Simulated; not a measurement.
# Li4O8Ga4, revPBE: a self-consistent calculation at fixed positions

Program: an electronic-structure code (development build), plane waves with its own PAW datasets. The cell is strained, with displaced atoms. It was generated, and needn't be a real material.

## Input

Lengths are in Å, energies in eV and positions fractional. Keys for the starting density, mixing and convergence are left out.

```yaml
crystal:
  lattice:
    - [5.382527, -0.049348, -0.105418]
    - [-0.058238, 6.288516, -0.010543]
    - [-0.097798, -0.008288, 4.953752]
  atoms:
    - { symbol: Li, position: [0.432252, 0.122868, 0.507222] }
    - { symbol: Li, position: [0.560079, 0.855118, 0.010011] }
    - { symbol: Li, position: [0.013341, 0.618227, 0.028835] }
    - { symbol: Li, position: [0.927592, 0.361901, 0.493338] }
    - { symbol: O, position: [0.080486, 0.131095, 0.333315] }
    - { symbol: O, position: [0.92492, 0.889123, 0.889085] }
    - { symbol: O, position: [0.454632, 0.601366, 0.863485] }
    - { symbol: O, position: [0.570051, 0.404429, 0.366394] }
    - { symbol: Ga, position: [0.06971, 0.162377, 0.990415] }
    - { symbol: Ga, position: [0.924417, 0.873116, 0.514999] }
    - { symbol: Ga, position: [0.413788, 0.640153, 0.494487] }
    - { symbol: Ga, position: [0.575034, 0.346001, 0.985519] }
    - { symbol: O, position: [0.391588, 0.137404, 0.920163] }
    - { symbol: O, position: [0.583857, 0.852901, 0.413624] }
    - { symbol: O, position: [0.118884, 0.637349, 0.40205] }
    - { symbol: O, position: [0.905223, 0.344511, 0.897719] }
kpoints:
  mp_grid: { grid: [4, 3, 4], shift: [0.5, 0.0, 0.0] }
magnetization:
  spin_polarized: false
scf:
  occupations: { method: fermi_dirac, width: 0.116 }
  lower_state_search: "off"
hamiltonian:
  pseudopotentials: { kind: paw }
  xc: revpbe
basis:
  ecutwfc: 420
```

## Result

- Free energy: -20525.6335 eV per cell, -1282.8521 eV per atom (its zero depends on the PAW datasets)
- Energy extrapolated to zero smearing: -20525.6335 eV per cell
- Valence electrons: 112
- k-points at the start of the run: 24
- Spin: not polarised

Electrons near each atom are the smooth valence density's integral over a sphere (radii in Å: Li 1.40, O 0.95, Ga 1.40). The spheres may overlap, only waves up to 11 Å⁻¹ are summed, and the values aren't ionic charges.

| Atom | Electrons |
|---|---|
| Li 1 | 3.41 |
| Li 2 | 3.67 |
| Li 3 | 3.59 |
| Li 4 | 3.62 |
| O 5 | 5.82 |
| O 6 | 5.74 |
| O 7 | 5.79 |
| O 8 | 5.76 |
| Ga 9 | 15.00 |
| Ga 10 | 12.83 |
| Ga 11 | 14.63 |
| Ga 12 | 13.88 |
| O 13 | 5.93 |
| O 14 | 5.89 |
| O 15 | 5.90 |
| O 16 | 6.06 |

Long-wave Fourier components of the smooth valence density, as the integral over the cell of the density times exp(-iG·r), in electrons:

| h k l | d, Å | Re | Im |
|---|---|---|---|
| 0 1 0 | 6.288 | -0.78 | -2.68 |
| 1 0 0 | 5.379 | -0.44 | -0.31 |
| 0 0 1 | 4.951 | 1.37 | 0.45 |
| 1 -1 0 | 4.125 | 21.3 | 3.43 |
| 1 1 0 | 4.050 | 20.6 | -2.18 |
| 0 1 -1 | 3.897 | 0.67 | -31.5 |
| 0 1 1 | 3.882 | 0.85 | -30.0 |
| 1 0 -1 | 3.716 | 4.22 | 2.17 |
| 1 0 1 | 3.573 | -0.68 | 2.06 |
| 1 -1 -1 | 3.213 | 1.05 | -12.8 |
| 1 1 -1 | 3.186 | -1.26 | -11.2 |
| 0 2 0 | 3.144 | -10.9 | -0.10 |
| 1 -1 1 | 3.127 | 1.97 | -9.64 |
| 1 1 1 | 3.087 | -4.21 | -8.98 |

This state isn't known to be the ground state.
